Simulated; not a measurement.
# Hf2V4, r2SCAN: a self-consistent calculation at fixed positions

Program: an electronic-structure code (development build), plane waves with its own PAW datasets. The cell matches entry 1537905 of the Crystallography Open Database, at 0.994 times its volume per atom.

## Input

Lengths are in Å, energies in eV and positions fractional. Keys for the starting density, mixing and convergence are left out.

```yaml
crystal:
  lattice:
    - [0.0, 3.69831775, 3.69831775]
    - [3.69831775, 0.0, 3.69831775]
    - [3.69831775, 3.69831775, 0.0]
  atoms:
    - { symbol: Hf, position: [0.0, 0.0, 0.0] }
    - { symbol: Hf, position: [0.25, 0.25, 0.25] }
    - { symbol: V, position: [0.625, 0.625, 0.625] }
    - { symbol: V, position: [0.125, 0.625, 0.625] }
    - { symbol: V, position: [0.625, 0.625, 0.125] }
    - { symbol: V, position: [0.625, 0.125, 0.625] }
kpoints:
  mp_grid: { grid: [4, 4, 4], shift: [0.0, 0.0, 0.0] }
magnetization:
  spin_polarized: false
scf:
  occupations: { method: fermi_dirac }
  lower_state_search: "off"
hamiltonian:
  pseudopotentials: { kind: paw }
  xc: r2scan
basis:
  ecutwfc: 500
```

## Result

- Free energy: -43134.1771 eV per cell, -7189.0295 eV per atom (its zero depends on the PAW datasets)
- Energy extrapolated to zero smearing: -43133.9382 eV per cell
- Valence electrons: 104
- k-points at the start of the run: 8
- Spin: not polarised

Electrons near each atom are the smooth valence density's integral over a sphere (radii in Å: Hf 1.40, V 1.40). The spheres may overlap, only waves up to 11 Å⁻¹ are summed, and the values aren't ionic charges.

| Atom | Electrons |
|---|---|
| Hf 1 | 23.96 |
| Hf 2 | 23.96 |
| V 3 | 12.37 |
| V 4 | 12.37 |
| V 5 | 12.37 |
| V 6 | 12.37 |

Long-wave Fourier components of the smooth valence density, as its integral over the cell times exp(-iG·r), in electrons:

| h k l | d, Å | Re | Im |
|---|---|---|---|
| 1 1 1 | 4.270 | 6.41 | 6.41 |
| 0 0 1 | 4.270 | 6.41 | -6.41 |
| 0 1 0 | 4.270 | 6.41 | -6.41 |
| 1 0 0 | 4.270 | 6.41 | -6.41 |
| 1 1 2 | 2.615 | 31.4 | 0.00 |
| 1 2 1 | 2.615 | 31.4 | 0.00 |
| 1 -1 0 | 2.615 | 31.4 | 0.00 |
| 2 1 1 | 2.615 | 31.4 | 0.00 |
| 0 1 -1 | 2.615 | 31.4 | 0.00 |
| 1 0 -1 | 2.615 | 31.4 | 0.00 |
| 1 2 2 | 2.230 | 22.6 | -22.6 |
| 2 1 2 | 2.230 | 22.6 | -22.6 |
| 0 2 1 | 2.230 | 22.6 | 22.6 |
| 1 2 0 | 2.230 | 22.6 | 22.6 |

This state isn't known to be the ground state.
